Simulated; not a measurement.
# Mg2Al2, a composed functional: a self-consistent calculation at fixed positions

Program: an electronic-structure code (development build), plane waves with its own PAW datasets. The cell is a known structure type with other elements put in, at an estimated volume. It was generated, and needn't be a real material.

## Input

Lengths are in Å, energies in eV and positions fractional. Keys for the starting density, mixing and convergence are left out.

```yaml
crystal:
  lattice:
    - [4.135938, 0.0, 0.0]
    - [0.0, 4.135938, 0.0]
    - [0.0, 0.0, 3.966166]
  atoms:
    - { symbol: Mg, position: [0.0, 0.5, 0.5] }
    - { symbol: Mg, position: [0.5, 0.0, 0.5] }
    - { symbol: Al, position: [0.0, 0.0, 0.0] }
    - { symbol: Al, position: [0.5, 0.5, 0.0] }
kpoints:
  mp_grid: { grid: [3, 3, 3], shift: [0, 0, 0] }
magnetization:
  spin_polarized: false
scf:
  occupations: { method: cold, width: 0.0179 }
hamiltonian:
  pseudopotentials: { kind: paw }
  xc:
    exchange: pbe
    correlation: pbe
    exx: { coeff: 0.481, omega: 0.237 }
basis:
  ecutwfc: 420
```

## Result

The hybrid ran on the mesh above. Its free energy and density were then corrected to a 4×4×5 mesh, by adding the change that a PBE run showed between the two meshes.

- Free energy: -4924.9970 eV per cell, -1231.2492 eV per atom (its zero depends on the PAW datasets)
- Valence electrons: 26
- k-points at the start of the run: 6
- Spin: not polarised

Electrons near each atom are the smooth valence density's integral over a sphere (radii in Å: Mg 1.40, Al 1.40). The spheres may overlap, only waves up to 11 Å⁻¹ are summed, and the values aren't ionic charges.

| Atom | Electrons |
|---|---|
| Mg 1 | 9.14 |
| Mg 2 | 9.14 |
| Al 3 | 2.12 |
| Al 4 | 2.12 |

Long-wave Fourier components of the smooth valence density, as its integral over the cell times exp(-iG·r), in electrons:

| h k l | d, Å | Re | Im |
|---|---|---|---|
| 0 0 1 | 3.966 | -13.5 | 0.00 |
| 1 1 0 | 2.925 | -13.1 | 0.00 |
| 1 -1 0 | 2.925 | -13.1 | 0.00 |
| 1 1 1 | 2.354 | 12.6 | 0.00 |
| 1 1 -1 | 2.354 | 12.6 | 0.00 |
| 1 -1 1 | 2.354 | 12.6 | 0.00 |
| 1 -1 -1 | 2.354 | 12.6 | 0.00 |
| 0 2 0 | 2.068 | 11.4 | 0.00 |
| 2 0 0 | 2.068 | 11.4 | 0.00 |
| 0 0 2 | 1.983 | 11.1 | 0.00 |
| 0 2 1 | 1.834 | -11.3 | 0.00 |
| 0 2 -1 | 1.834 | -11.3 | 0.00 |
| 2 0 1 | 1.834 | -11.3 | 0.00 |
| 2 0 -1 | 1.834 | -11.3 | 0.00 |

This state isn't known to be the ground state.
